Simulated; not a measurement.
# Mg4Sb4Eu2, r2SCAN: a self-consistent calculation at fixed positions

Program: an electronic-structure code (development build), plane waves with its own PAW datasets. The cell matches entry 7222675 of the Crystallography Open Database, at 1.002 times its volume per atom.

## Input

Lengths are in Å, energies in eV and positions fractional. Keys for the starting density, mixing and convergence are left out.

```yaml
crystal:
  lattice:
    - [9.39659401, 0.0, 0.0]
    - [-2.3491485, 4.06884529, 0.0]
    - [0.0, 0.0, 7.72942408]
  atoms:
    - { symbol: Mg, position: [0.16665, 0.6667, 0.6308] }
    - { symbol: Mg, position: [0.66665, 0.6667, 0.6308] }
    - { symbol: Mg, position: [0.33335, 0.3333, 0.3692] }
    - { symbol: Mg, position: [0.83335, 0.3333, 0.3692] }
    - { symbol: Sb, position: [0.33335, 0.3333, 0.7471] }
    - { symbol: Sb, position: [0.83335, 0.3333, 0.7471] }
    - { symbol: Sb, position: [0.16665, 0.6667, 0.2529] }
    - { symbol: Sb, position: [0.66665, 0.6667, 0.2529] }
    - { symbol: Eu, position: [0.0, 0.0, 0.0] }
    - { symbol: Eu, position: [0.5, 0.0, 0.0] }
kpoints:
  mp_grid: { grid: [3, 5, 3], shift: [0.0, 0.5, 0.5] }
magnetization:
  spin_polarized: true
scf:
  occupations: { method: fermi_dirac }
hamiltonian:
  pseudopotentials: { kind: paw }
  xc: r2scan
basis:
  ecutwfc: 500
```

## Result

- Free energy: -51271.7908 eV per cell, -5127.1791 eV per atom (its zero depends on the PAW datasets)
- Energy extrapolated to zero smearing: -51271.7599 eV per cell
- Valence electrons: 134
- k-points at the start of the run: 23
- Spin: collinear
- Total spin moment of the cell: about 13.9 μB

Electrons near each atom are the smooth valence density's integral over a sphere (radii in Å: Mg 1.40, Sb 1.40, Eu 1.40). The spheres may overlap, only waves up to 11 Å⁻¹ are summed, and the values aren't ionic charges. The spin moments are the program's own, from other spheres that don't overlap.

| Atom | Electrons | Spin moment, μB |
|---|---|---|
| Mg 1 | 8.86 | -0.01 |
| Mg 2 | 8.86 | -0.01 |
| Mg 3 | 8.86 | -0.01 |
| Mg 4 | 8.86 | -0.01 |
| Sb 5 | 13.30 | -0.03 |
| Sb 6 | 13.30 | -0.03 |
| Sb 7 | 13.30 | -0.03 |
| Sb 8 | 13.30 | -0.03 |
| Eu 9 | 14.78 | 6.91 |
| Eu 10 | 14.78 | 6.91 |

Long-wave Fourier components of the smooth valence density, as its integral over the cell times exp(-iG·r), in electrons:

| h k l | d, Å | Re | Im |
|---|---|---|---|
| 0 0 1 | 7.729 | 4.27 | 0.00 |
| 0 1 0 | 4.069 | -13.9 | 0.00 |
| 2 0 0 | 4.069 | -13.9 | 0.00 |
| 2 -1 0 | 4.069 | -14.0 | 0.00 |
| 0 0 2 | 3.865 | -21.9 | 0.00 |
| 0 1 1 | 3.600 | 49.5 | 0.00 |
| 0 1 -1 | 3.600 | 16.7 | 0.00 |
| 2 0 1 | 3.600 | 16.8 | 0.00 |
| 2 0 -1 | 3.600 | 49.5 | 0.00 |
| 2 -1 1 | 3.600 | 49.5 | 0.00 |
| 2 -1 -1 | 3.600 | 16.8 | 0.00 |
| 0 1 2 | 2.802 | 58.7 | 0.00 |
| 0 1 -2 | 2.802 | 13.5 | 0.00 |
| 2 0 2 | 2.802 | 13.5 | 0.00 |

This state isn't known to be the ground state.
